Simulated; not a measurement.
# Mn2Cs2C6N6, PBE: a self-consistent calculation at fixed positions

Program: an electronic-structure code (development build), plane waves with its own PAW datasets. The cell is strained, with displaced atoms. It was generated, and needn't be a real material.

## Input

Lengths are in Å, energies in eV and positions fractional. Keys for the starting density, mixing and convergence are left out.

```yaml
crystal:
  lattice:
    - [0.018202, 5.595438, 5.209386]
    - [5.317106, -0.02709, 5.254679]
    - [5.207229, 5.530854, 0.082786]
  atoms:
    - { symbol: Mn, position: [0.009937, 0.998363, 0.996104] }
    - { symbol: Mn, position: [0.495305, 0.512545, 0.505542] }
    - { symbol: Cs, position: [0.247285, 0.249309, 0.257872] }
    - { symbol: Cs, position: [0.760563, 0.742211, 0.766437] }
    - { symbol: C, position: [0.681031, 0.313025, 0.323748] }
    - { symbol: C, position: [0.320321, 0.661289, 0.326257] }
    - { symbol: C, position: [0.312056, 0.668245, 0.692016] }
    - { symbol: C, position: [0.680521, 0.322742, 0.675022] }
    - { symbol: C, position: [0.318278, 0.31079, 0.678359] }
    - { symbol: C, position: [0.67177, 0.683842, 0.320703] }
    - { symbol: "N", position: [0.795441, 0.216091, 0.208986] }
    - { symbol: "N", position: [0.206792, 0.785766, 0.213386] }
    - { symbol: "N", position: [0.213456, 0.772035, 0.817488] }
    - { symbol: "N", position: [0.796906, 0.191049, 0.804163] }
    - { symbol: "N", position: [0.200327, 0.209873, 0.796069] }
    - { symbol: "N", position: [0.780154, 0.787233, 0.223937] }
kpoints:
  mp_grid: { grid: [3, 3, 3], shift: [0.5, 0.0, 0.0] }
magnetization:
  spin_polarized: false
scf:
  occupations: { method: fermi_dirac }
  lower_state_search: "off"
hamiltonian:
  pseudopotentials: { kind: paw }
  xc: pbe
basis:
  ecutwfc: 420
```

## Result

- Free energy: -22946.3013 eV per cell, -1434.1438 eV per atom (its zero depends on the PAW datasets)
- Energy extrapolated to zero smearing: -22946.1366 eV per cell
- Valence electrons: 102
- k-points at the start of the run: 14
- Spin: not polarised

Electrons near each atom are the smooth valence density's integral over a sphere (radii in Å: Mn 1.40, Cs 1.40, C 1.06, N 1.02). The spheres may overlap, only waves up to 11 Å⁻¹ are summed, and the values aren't ionic charges.

| Atom | Electrons |
|---|---|
| Mn 1 | 14.15 |
| Mn 2 | 16.22 |
| Cs 3 | 6.67 |
| Cs 4 | 6.67 |
| C 5 | 4.82 |
| C 6 | 4.24 |
| C 7 | 4.57 |
| C 8 | 3.91 |
| C 9 | 4.74 |
| C 10 | 5.02 |
| N 11 | 5.44 |
| N 12 | 5.07 |
| N 13 | 5.22 |
| N 14 | 4.87 |
| N 15 | 5.41 |
| N 16 | 5.48 |

Long-wave Fourier components of the smooth valence density, as its integral over the cell times exp(-iG·r), in electrons:

| h k l | d, Å | Re | Im |
|---|---|---|---|
| 0 1 0 | 6.229 | -3.07 | 1.15 |
| 1 1 1 | 6.189 | -2.12 | 0.40 |
| 1 0 0 | 6.152 | -1.29 | -1.34 |
| 0 0 1 | 6.057 | -1.07 | 0.39 |
| 1 0 1 | 5.576 | 33.9 | 0.26 |
| 0 1 1 | 5.251 | 33.1 | -0.03 |
| 1 1 0 | 5.189 | 32.9 | -0.65 |
| 1 -1 0 | 3.856 | 25.3 | 1.82 |
| 2 1 1 | 3.813 | 24.8 | -3.95 |
| 1 1 2 | 3.791 | 25.2 | -1.60 |
| 0 1 -1 | 3.785 | 25.0 | 0.15 |
| 1 2 1 | 3.737 | 23.8 | -1.80 |
| 1 0 -1 | 3.647 | 24.1 | -1.04 |
| 1 -1 1 | 3.338 | -2.00 | -0.87 |

This state isn't known to be the ground state.
